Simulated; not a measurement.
# AgLi2Pb, PBE: a self-consistent calculation at fixed positions

Program: an electronic-structure code (development build), plane waves with its own PAW datasets. The cell matches entry 1509444 of the Crystallography Open Database, at 1.042 times its volume per atom.

## Input

Lengths are in Å, energies in eV and positions fractional. Keys for the starting density, mixing and convergence are left out.

```yaml
crystal:
  lattice:
    - [0.0, 3.38453, 3.38453]
    - [3.38453, 0.0, 3.38453]
    - [3.38453, 3.38453, 0.0]
  atoms:
    - { symbol: Ag, position: [0.75, 0.75, 0.75] }
    - { symbol: Li, position: [0.25, 0.25, 0.25] }
    - { symbol: Pb, position: [0.0, 0.0, 0.0] }
    - { symbol: Li, position: [0.5, 0.5, 0.5] }
kpoints:
  mp_grid: { grid: [5, 5, 5], shift: [0.0, 0.0, 0.0] }
magnetization:
  spin_polarized: false
scf:
  occupations: { method: fermi_dirac }
  lower_state_search: "off"
hamiltonian:
  pseudopotentials: { kind: paw }
  xc: pbe
basis:
  ecutwfc: 420
```

## Result

- Free energy: -19907.5013 eV per cell, -4976.8753 eV per atom (its zero depends on the PAW datasets)
- Energy extrapolated to zero smearing: -19907.4841 eV per cell
- Valence electrons: 39
- k-points at the start of the run: 10
- Spin: not polarised

Electrons near each atom are the smooth valence density's integral over a sphere (radii in Å: Ag 1.40, Li 1.40, Pb 1.40). The spheres may overlap, only waves up to 11 Å⁻¹ are summed, and the values aren't ionic charges.

| Atom | Electrons |
|---|---|
| Ag 1 | 18.05 |
| Li 2 | 2.62 |
| Pb 3 | 12.10 |
| Li 4 | 2.57 |

Long-wave Fourier components of the smooth valence density, as the integral over the cell of the density times exp(-iG·r), in electrons:

| h k l | d, Å | Re | Im |
|---|---|---|---|
| 0 1 0 | 3.908 | 7.33 | 12.7 |
| 1 0 0 | 3.908 | 7.33 | 12.7 |
| 0 0 1 | 3.908 | 7.33 | 12.7 |
| 1 1 1 | 3.908 | 7.33 | -12.7 |
| 0 1 1 | 3.385 | -5.26 | 0.00 |
| 1 0 1 | 3.385 | -5.26 | 0.00 |
| 1 1 0 | 3.385 | -5.26 | 0.00 |
| 1 -1 0 | 2.393 | 19.2 | 0.00 |
| 0 1 -1 | 2.393 | 19.2 | 0.00 |
| 1 0 -1 | 2.393 | 19.2 | 0.00 |
| 1 1 2 | 2.393 | 19.2 | 0.00 |
| 1 2 1 | 2.393 | 19.2 | 0.00 |
| 2 1 1 | 2.393 | 19.2 | 0.00 |
| 1 -1 1 | 2.041 | 2.88 | 7.06 |

This state isn't known to be the ground state.
